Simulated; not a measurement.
# Sn6ScFe6, a composed functional: a self-consistent calculation at fixed positions

Program: an electronic-structure code (development build), plane waves with its own PAW datasets. The cell is disordered. It was generated, and needn't be a real material.

## Input

Lengths are in Å, energies in eV and positions fractional. Keys for the starting density, mixing and convergence are left out.

```yaml
crystal:
  lattice:
    - [6.336499, 0.194174, -0.646923]
    - [0.380003, 5.309662, 0.036]
    - [0.356221, -0.444431, 7.033962]
  atoms:
    - { symbol: Sn, position: [0.017082, 0.836258, 0.730953] }
    - { symbol: Sn, position: [0.683356, 0.143111, 0.591928] }
    - { symbol: Sn, position: [0.885473, 0.785523, 0.367715] }
    - { symbol: Sn, position: [0.601328, 0.647655, 0.599442] }
    - { symbol: Sc, position: [0.434311, 0.218553, 0.191515] }
    - { symbol: Fe, position: [0.255567, 0.938818, 0.458305] }
    - { symbol: Fe, position: [0.729243, 0.899937, 0.983766] }
    - { symbol: Fe, position: [0.513157, 0.70713, 0.225295] }
    - { symbol: Fe, position: [0.192393, 0.431107, 0.497495] }
    - { symbol: Fe, position: [0.376944, 0.030322, 0.806157] }
    - { symbol: Fe, position: [0.117882, 0.903823, 0.095271] }
    - { symbol: Sn, position: [0.752255, 0.40553, 0.920086] }
    - { symbol: Sn, position: [0.872002, 0.291983, 0.277928] }
kpoints:
  mp_grid: { grid: [3, 4, 3], shift: [0.5, 0.5, 0.5] }
magnetization:
  spin_polarized: false
scf:
  occupations: { method: fermi_dirac }
  lower_state_search: "off"
hamiltonian:
  pseudopotentials: { kind: paw }
  xc: { exchange: rpbe, correlation: vwn5 }
basis:
  ecutwfc: 420
```

## Result

- Free energy: -65769.0211 eV per cell, -5059.1555 eV per atom (its zero depends on the PAW datasets)
- Energy extrapolated to zero smearing: -65768.6013 eV per cell
- Valence electrons: 191
- k-points at the start of the run: 18
- Spin: not polarised

Electrons near each atom are the smooth valence density's integral over a sphere (radii in Å: Sn 1.40, Sc 1.40, Fe 1.40). The spheres may overlap, only waves up to 11 Å⁻¹ are summed, and the values aren't ionic charges.

| Atom | Electrons |
|---|---|
| Sn 1 | 12.60 |
| Sn 2 | 12.73 |
| Sn 3 | 12.80 |
| Sn 4 | 12.62 |
| Sc 5 | 9.64 |
| Fe 6 | 15.75 |
| Fe 7 | 15.77 |
| Fe 8 | 15.68 |
| Fe 9 | 15.47 |
| Fe 10 | 15.54 |
| Fe 11 | 15.57 |
| Sn 12 | 12.49 |
| Sn 13 | 12.62 |

Long-wave Fourier components of the smooth valence density, as its integral over the cell times exp(-iG·r), in electrons:

| h k l | d, Å | Re | Im |
|---|---|---|---|
| 0 0 1 | 7.039 | -12.8 | -9.89 |
| 1 0 0 | 6.333 | -5.20 | 8.96 |
| 0 1 0 | 5.290 | 31.7 | 21.9 |
| 1 0 -1 | 4.824 | 0.35 | 22.4 |
| 1 0 1 | 4.600 | -6.99 | 13.3 |
| 0 1 -1 | 4.329 | 11.5 | -6.27 |
| 1 1 0 | 4.272 | 2.94 | -10.7 |
| 0 1 1 | 4.136 | 18.7 | 10.4 |
| 1 -1 0 | 3.877 | 1.17 | -18.9 |
| 1 1 -1 | 3.772 | 13.9 | 4.79 |
| 1 1 1 | 3.542 | -5.48 | -11.2 |
| 0 0 2 | 3.520 | 6.44 | -2.11 |
| 1 -1 1 | 3.404 | 15.9 | -19.3 |
| 1 -1 -1 | 3.388 | -10.6 | -3.49 |

This state isn't known to be the ground state.
